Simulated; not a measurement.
# Rh2S4Cs4, a composed functional: a self-consistent calculation at fixed positions

Program: an electronic-structure code (development build), plane waves with its own PAW datasets. The cell is a known structure type with other elements put in, at an estimated volume. It was generated, and needn't be a real material.

## Input

Lengths are in Å, energies in eV and positions fractional. Keys for the starting density, mixing and convergence are left out.

```yaml
crystal:
  lattice:
    - [0.0, 0.0, 6.47930593]
    - [7.66626999, 0.0, 0.0]
    - [3.83313449, 6.96065727, -3.23965347]
  atoms:
    - { symbol: Rh, position: [0.25, 0.0, 0.0] }
    - { symbol: Rh, position: [0.75, 0.0, 0.0] }
    - { symbol: S, position: [0.9047, 0.2732, 0.8094] }
    - { symbol: S, position: [0.0953, 0.7268, 0.1906] }
    - { symbol: S, position: [0.5953, 0.0826, 0.1906] }
    - { symbol: S, position: [0.4047, 0.9174, 0.8094] }
    - { symbol: Cs, position: [0.1504, 0.1924, 0.3008] }
    - { symbol: Cs, position: [0.8496, 0.8076, 0.6992] }
    - { symbol: Cs, position: [0.3496, 0.4932, 0.6992] }
    - { symbol: Cs, position: [0.6504, 0.5068, 0.3008] }
kpoints:
  mp_grid: { grid: [3, 3, 3], shift: [0.0, 0.0, 0.5] }
magnetization:
  spin_polarized: false
scf:
  occupations: { method: fermi_dirac, width: 0.0792 }
  lower_state_search: "off"
hamiltonian:
  pseudopotentials: { kind: paw }
  xc: { exchange: rpbe, correlation: lda }
basis:
  ecutwfc: 420
```

## Result

- Free energy: -39593.1416 eV per cell, -3959.3142 eV per atom (its zero depends on the PAW datasets)
- Energy extrapolated to zero smearing: -39593.0602 eV per cell
- Valence electrons: 94
- k-points at the start of the run: 8
- Spin: not polarised

Electrons near each atom are the smooth valence density's integral over a sphere (radii in Å: Rh 1.40, S 1.32, Cs 1.40). The spheres may overlap, only waves up to 11 Å⁻¹ are summed, and the values aren't ionic charges.

| Atom | Electrons |
|---|---|
| Rh 1 | 16.05 |
| Rh 2 | 16.05 |
| S 3 | 5.31 |
| S 4 | 5.31 |
| S 5 | 5.31 |
| S 6 | 5.31 |
| Cs 7 | 6.72 |
| Cs 8 | 6.72 |
| Cs 9 | 6.72 |
| Cs 10 | 6.72 |

Long-wave Fourier components of the smooth valence density, as its integral over the cell times exp(-iG·r), in electrons:

| h k l | d, Å | Re | Im |
|---|---|---|---|
| 0 0 1 | 6.961 | 29.9 | 0.00 |
| 0 1 0 | 6.715 | 29.4 | 0.00 |
| 0 1 1 | 6.715 | 29.4 | 0.00 |
| 1 -1 0 | 4.033 | 1.62 | 0.00 |
| 1 1 1 | 4.033 | -1.62 | 0.00 |
| 1 1 -1 | 4.033 | 1.62 | 0.00 |
| 1 -1 -2 | 4.033 | -1.62 | 0.00 |
| 0 1 2 | 3.970 | 33.7 | 0.00 |
| 0 1 -1 | 3.970 | 33.7 | 0.00 |
| 0 2 1 | 3.833 | 8.75 | 0.00 |
| 0 0 2 | 3.480 | 1.17 | 0.00 |
| 0 2 0 | 3.358 | 21.9 | 0.00 |
| 0 2 2 | 3.358 | 21.9 | 0.00 |
| 2 0 -1 | 3.240 | 3.33 | 0.00 |

This state isn't known to be the ground state.
